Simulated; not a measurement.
# Tl2I4In2, a composed functional: a self-consistent calculation at fixed positions

Program: an electronic-structure code (development build), plane waves with its own PAW datasets. The cell is a known structure type with other elements put in, then strained and with its atoms displaced. It was generated, and needn't be a real material.

## Input

Lengths are in Å, energies in eV and positions fractional. Keys for the starting density, mixing and convergence are left out.

```yaml
crystal:
  lattice:
    - [-4.547019, 4.507261, 3.667546]
    - [4.428296, -4.463363, 3.475674]
    - [4.503001, 4.419345, -3.615753]
  atoms:
    - { symbol: Tl, position: [0.222041, 0.205892, 0.01361] }
    - { symbol: Tl, position: [0.748857, 0.776789, 0.995399] }
    - { symbol: I, position: [0.668657, 0.181288, 0.868811] }
    - { symbol: I, position: [0.16107, 0.293089, 0.462476] }
    - { symbol: I, position: [0.333033, 0.844933, 0.119749] }
    - { symbol: I, position: [0.78628, 0.680551, 0.509665] }
    - { symbol: In, position: [0.787149, 0.322561, 0.538583] }
    - { symbol: In, position: [0.297873, 0.784903, 0.51223] }
kpoints:
  mp_grid: { grid: [3, 4, 3], shift: [0.5, 0.5, 0.5] }
magnetization:
  spin_polarized: false
scf:
  occupations: { method: fermi_dirac }
  lower_state_search: "off"
hamiltonian:
  pseudopotentials: { kind: paw }
  xc: { exchange: { pbe: 0.65, slater: 0.35 }, correlation: pbesol }
basis:
  ecutwfc: 420
```

## Result

- Free energy: -63510.7688 eV per cell, -7938.8461 eV per atom (its zero depends on the PAW datasets)
- Energy extrapolated to zero smearing: -63510.7249 eV per cell
- Valence electrons: 120
- k-points at the start of the run: 18
- Spin: not polarised

Electrons near each atom are the smooth valence density's integral over a sphere (radii in Å: Tl 1.40, I 1.40, In 1.40). The spheres may overlap, only waves up to 11 Å⁻¹ are summed, and the values aren't ionic charges.

| Atom | Electrons |
|---|---|
| Tl 1 | 11.16 |
| Tl 2 | 11.15 |
| I 3 | 15.15 |
| I 4 | 15.09 |
| I 5 | 15.07 |
| I 6 | 15.13 |
| In 7 | 11.49 |
| In 8 | 11.47 |

Long-wave Fourier components of the smooth valence density, as its integral over the cell times exp(-iG·r), in electrons:

| h k l | d, Å | Re | Im |
|---|---|---|---|
| 1 -1 0 | 6.343 | -8.30 | -1.23 |
| 0 0 1 | 6.282 | -8.53 | 1.06 |
| 1 0 -1 | 5.666 | 6.19 | -0.79 |
| 1 0 0 | 5.608 | -2.19 | 2.18 |
| 0 1 -1 | 5.544 | 12.6 | 1.22 |
| 0 1 0 | 5.490 | 6.34 | -0.91 |
| 1 -1 -1 | 4.464 | -2.94 | 4.88 |
| 1 -1 1 | 4.463 | 3.43 | -6.42 |
| 1 1 -1 | 3.570 | 14.5 | 5.67 |
| 2 -1 -1 | 3.547 | -29.6 | -3.14 |
| 2 -1 0 | 3.532 | 33.7 | 5.22 |
| 1 0 -2 | 3.510 | 21.8 | -1.29 |
| 0 1 -2 | 3.480 | -27.3 | 4.90 |
| 1 0 1 | 3.468 | -33.6 | -3.26 |

This state isn't known to be the ground state.
